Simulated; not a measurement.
# ZnPtC6N6, LDA: a self-consistent calculation at fixed positions

Program: an electronic-structure code (development build), plane waves with its own PAW datasets. The cell is strained, with displaced atoms. It was generated, and needn't be a real material.

## Input

Lengths are in Å, energies in eV and positions fractional. Keys for the starting density, mixing and convergence are left out.

```yaml
crystal:
  lattice:
    - [-0.00610013, 5.54636584, 5.38154357]
    - [5.24287447, 0.07507065, 5.30037279]
    - [5.23260311, 5.4549237, 0.08534201]
  atoms:
    - { symbol: Zn, position: [0.49503284, 0.50122314, 0.50391202] }
    - { symbol: Pt, position: [0.99367754, 0.00232535, 0.00931655] }
    - { symbol: C, position: [0.18223293, 0.1914406, 0.8123791] }
    - { symbol: C, position: [0.80567283, 0.81370217, 0.19692868] }
    - { symbol: C, position: [0.80710905, 0.19117321, 0.19601821] }
    - { symbol: C, position: [0.17736374, 0.81688039, 0.81388099] }
    - { symbol: C, position: [0.2090629, 0.80880973, 0.18317232] }
    - { symbol: C, position: [0.81065092, 0.18704734, 0.79910866] }
    - { symbol: "N", position: [0.29291139, 0.29754186, 0.70375724] }
    - { symbol: "N", position: [0.70718968, 0.70335427, 0.29534985] }
    - { symbol: "N", position: [0.69612607, 0.30099644, 0.29575342] }
    - { symbol: "N", position: [0.30219886, 0.70501658, 0.71009907] }
    - { symbol: "N", position: [0.30479018, 0.69185794, 0.30345133] }
    - { symbol: "N", position: [0.70721265, 0.31848288, 0.69224317] }
kpoints:
  mp_grid: { grid: [3, 3, 3], shift: [0.5, 0.0, 0.5] }
magnetization:
  spin_polarized: false
scf:
  occupations: { method: fermi_dirac }
  lower_state_search: "off"
hamiltonian:
  pseudopotentials: { kind: paw }
  xc: lda
basis:
  ecutwfc: 420
```

## Result

- Free energy: -19184.8809 eV per cell, -1370.3486 eV per atom (its zero depends on the PAW datasets)
- Energy extrapolated to zero smearing: -19184.8809 eV per cell
- Valence electrons: 84
- k-points at the start of the run: 14
- Spin: not polarised

Electrons near each atom are the smooth valence density's integral over a sphere (radii in Å: Zn 1.40, Pt 1.40, C 1.06, N 1.02). The spheres may overlap, only waves up to 11 Å⁻¹ are summed, and the values aren't ionic charges.

| Atom | Electrons |
|---|---|
| Zn 1 | 11.35 |
| Pt 2 | 17.70 |
| C 3 | 4.71 |
| C 4 | 4.89 |
| C 5 | 4.95 |
| C 6 | 4.76 |
| C 7 | 4.46 |
| C 8 | 4.54 |
| N 9 | 5.32 |
| N 10 | 5.42 |
| N 11 | 5.45 |
| N 12 | 5.34 |
| N 13 | 5.22 |
| N 14 | 5.27 |

Long-wave Fourier components of the smooth valence density, as its integral over the cell times exp(-iG·r), in electrons:

| h k l | d, Å | Re | Im |
|---|---|---|---|
| 1 0 0 | 6.223 | 4.14 | 0.51 |
| 1 1 1 | 6.214 | 5.07 | -0.33 |
| 0 1 0 | 6.101 | 3.65 | -0.05 |
| 0 0 1 | 6.086 | 4.00 | -0.70 |
| 1 0 1 | 5.461 | 44.3 | 0.06 |
| 1 1 0 | 5.296 | 43.7 | -0.37 |
| 0 1 1 | 5.241 | 43.6 | -0.91 |
| 2 1 1 | 3.862 | 14.0 | 1.13 |
| 1 -1 0 | 3.787 | 15.2 | 1.27 |
| 1 1 2 | 3.776 | 13.7 | -1.07 |
| 0 1 -1 | 3.744 | 15.0 | 1.15 |
| 1 2 1 | 3.727 | 13.9 | -0.69 |
| 1 0 -1 | 3.724 | 14.1 | 0.04 |
| 2 0 1 | 3.302 | 4.15 | 0.10 |

This state isn't known to be the ground state.
